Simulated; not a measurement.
# O9P3KNi, a composed functional: a self-consistent calculation at fixed positions

Program: an electronic-structure code (development build), plane waves with its own PAW datasets. The cell is strained, with displaced atoms. It was generated, and needn't be a real material.

## Input

Lengths are in Å, energies in eV and positions fractional. Keys for the starting density, mixing and convergence are left out.

```yaml
crystal:
  lattice:
    - [4.988461, 2.842807, 2.256714]
    - [-4.998142, 2.851084, 2.267356]
    - [0.002328, -5.722839, 2.298317]
  atoms:
    - { symbol: O, position: [0.650407, 0.907115, 0.948196] }
    - { symbol: O, position: [0.952069, 0.635949, 0.907399] }
    - { symbol: O, position: [0.916541, 0.949134, 0.656447] }
    - { symbol: P, position: [0.464811, 0.038497, 0.892009] }
    - { symbol: P, position: [0.914603, 0.477237, 0.032125] }
    - { symbol: P, position: [0.0336, 0.898356, 0.487359] }
    - { symbol: O, position: [0.272101, 0.869796, 0.617445] }
    - { symbol: O, position: [0.612671, 0.270937, 0.852845] }
    - { symbol: O, position: [0.876885, 0.629493, 0.275511] }
    - { symbol: K, position: [0.491151, 0.5038, 0.488933] }
    - { symbol: O, position: [0.367754, 0.102483, 0.08351] }
    - { symbol: O, position: [0.058658, 0.358266, 0.093833] }
    - { symbol: O, position: [0.112451, 0.0904, 0.382117] }
    - { symbol: Ni, position: [0.011668, 0.009181, 0.989956] }
kpoints:
  mp_grid: { grid: [4, 4, 4], shift: [0.0, 0.5, 0.0] }
magnetization:
  spin_polarized: false
scf:
  occupations: { method: fermi_dirac }
  lower_state_search: "off"
hamiltonian:
  pseudopotentials: { kind: paw }
  xc: { exchange: slater, correlation: pbe }
basis:
  ecutwfc: 420
```

## Result

- Free energy: -14280.8130 eV per cell, -1020.0581 eV per atom (its zero depends on the PAW datasets)
- Energy extrapolated to zero smearing: -14280.6846 eV per cell
- Valence electrons: 96
- k-points at the start of the run: 32
- Spin: not polarised

Electrons near each atom are the smooth valence density's integral over a sphere (radii in Å: O 0.95, P 1.39, K 1.40, Ni 1.38). The spheres may overlap, only waves up to 11 Å⁻¹ are summed, and the values aren't ionic charges.

| Atom | Electrons |
|---|---|
| O 1 | 5.73 |
| O 2 | 5.95 |
| O 3 | 5.96 |
| P 4 | 9.49 |
| P 5 | 10.40 |
| P 6 | 10.21 |
| O 7 | 6.07 |
| O 8 | 5.93 |
| O 9 | 5.99 |
| K 10 | 7.83 |
| O 11 | 5.88 |
| O 12 | 6.05 |
| O 13 | 5.80 |
| Ni 14 | 18.12 |

Long-wave Fourier components of the smooth valence density, as the integral over the cell of the density times exp(-iG·r), in electrons:

| h k l | d, Å | Re | Im |
|---|---|---|---|
| 0 0 1 | 5.360 | 22.0 | 4.15 |
| 0 1 0 | 5.347 | 22.7 | 0.84 |
| 1 0 0 | 5.334 | 23.3 | -0.05 |
| 1 -1 0 | 4.993 | 18.1 | -17.0 |
| 0 1 -1 | 4.963 | 17.6 | -19.1 |
| 1 0 -1 | 4.955 | 18.9 | 14.7 |
| 1 -1 -1 | 3.655 | -5.27 | 4.96 |
| 1 -1 1 | 3.652 | -4.34 | -4.39 |
| 1 1 -1 | 3.615 | -4.50 | -8.94 |
| 0 1 1 | 3.179 | 7.55 | 0.37 |
| 1 0 1 | 3.175 | 8.19 | 1.14 |
| 1 1 0 | 3.160 | 6.69 | -2.33 |
| 1 -2 0 | 2.949 | 13.9 | 1.59 |
| 2 -1 0 | 2.942 | 14.1 | -1.12 |

This state isn't known to be the ground state. Spin polarisation was switched off, and a magnetic state may lie much lower.
